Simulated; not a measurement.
# Pt6Ca2Sb2, a composed functional: a self-consistent calculation at fixed positions

Program: an electronic-structure code (development build), plane waves with its own PAW datasets. The cell is a known structure type with other elements put in, at an estimated volume. It was generated, and needn't be a real material.

## Input

Lengths are in Å, energies in eV and positions fractional. Keys for the starting density, mixing and convergence are left out.

```yaml
crystal:
  lattice:
    - [5.761576, 0.0, 0.0]
    - [0.0, 5.761576, 0.0]
    - [0.0, 0.0, 5.436956]
  atoms:
    - { symbol: Pt, position: [0.0, 0.5, 0.1451] }
    - { symbol: Pt, position: [0.5, 0.0, 0.8549] }
    - { symbol: Pt, position: [0.25, 0.25, 0.5] }
    - { symbol: Pt, position: [0.25, 0.75, 0.5] }
    - { symbol: Pt, position: [0.75, 0.75, 0.5] }
    - { symbol: Pt, position: [0.75, 0.25, 0.5] }
    - { symbol: Ca, position: [0.0, 0.0, 0.0] }
    - { symbol: Ca, position: [0.5, 0.5, 0.0] }
    - { symbol: Sb, position: [0.0, 0.5, 0.7211] }
    - { symbol: Sb, position: [0.5, 0.0, 0.2789] }
kpoints:
  mp_grid: { grid: [2, 2, 3], shift: [0, 0, 0] }
magnetization:
  spin_polarized: false
scf:
  occupations: { method: fermi_dirac }
hamiltonian:
  pseudopotentials: { kind: paw }
  xc: { preset: r2scan0, exx: 0.269 }
basis:
  ecutwfc: 500
```

## Result

The hybrid ran on the mesh above. Its free energy and density were then corrected to a 3×3×4 mesh, by adding the change that an r2SCAN run showed between the two meshes.

- Free energy: -91843.1539 eV per cell, -9184.3154 eV per atom (its zero depends on the PAW datasets)
- Valence electrons: 158
- k-points at the start of the run: 6
- Spin: not polarised

Electrons near each atom are the smooth valence density's integral over a sphere (radii in Å: Pt 1.40, Ca 1.40, Sb 1.40). The spheres may overlap, only waves up to 11 Å⁻¹ are summed, and the values aren't ionic charges.

| Atom | Electrons |
|---|---|
| Pt 1 | 17.38 |
| Pt 2 | 17.38 |
| Pt 3 | 17.41 |
| Pt 4 | 17.41 |
| Pt 5 | 17.41 |
| Pt 6 | 17.41 |
| Ca 7 | 8.46 |
| Ca 8 | 8.46 |
| Sb 9 | 14.25 |
| Sb 10 | 14.25 |

Long-wave Fourier components of the smooth valence density, as its integral over the cell times exp(-iG·r), in electrons:

| h k l | d, Å | Re | Im |
|---|---|---|---|
| 0 0 1 | 5.437 | -30.9 | 0.00 |
| 1 1 0 | 4.074 | -35.1 | 0.00 |
| 1 -1 0 | 4.074 | -35.1 | 0.00 |
| 0 1 1 | 3.954 | 0.00 | 0.06 |
| 0 1 -1 | 3.954 | 0.00 | -0.06 |
| 1 0 1 | 3.954 | 0.00 | -0.06 |
| 1 0 -1 | 3.954 | 0.00 | 0.06 |
| 1 1 1 | 3.260 | 0.64 | 0.00 |
| 1 1 -1 | 3.260 | 0.64 | 0.00 |
| 1 -1 1 | 3.260 | 0.64 | 0.00 |
| 1 -1 -1 | 3.260 | 0.64 | 0.00 |
| 0 2 0 | 2.881 | 6.92 | 0.00 |
| 2 0 0 | 2.881 | 6.92 | 0.00 |
| 0 0 2 | 2.719 | 29.8 | 0.00 |

This state isn't known to be the ground state.
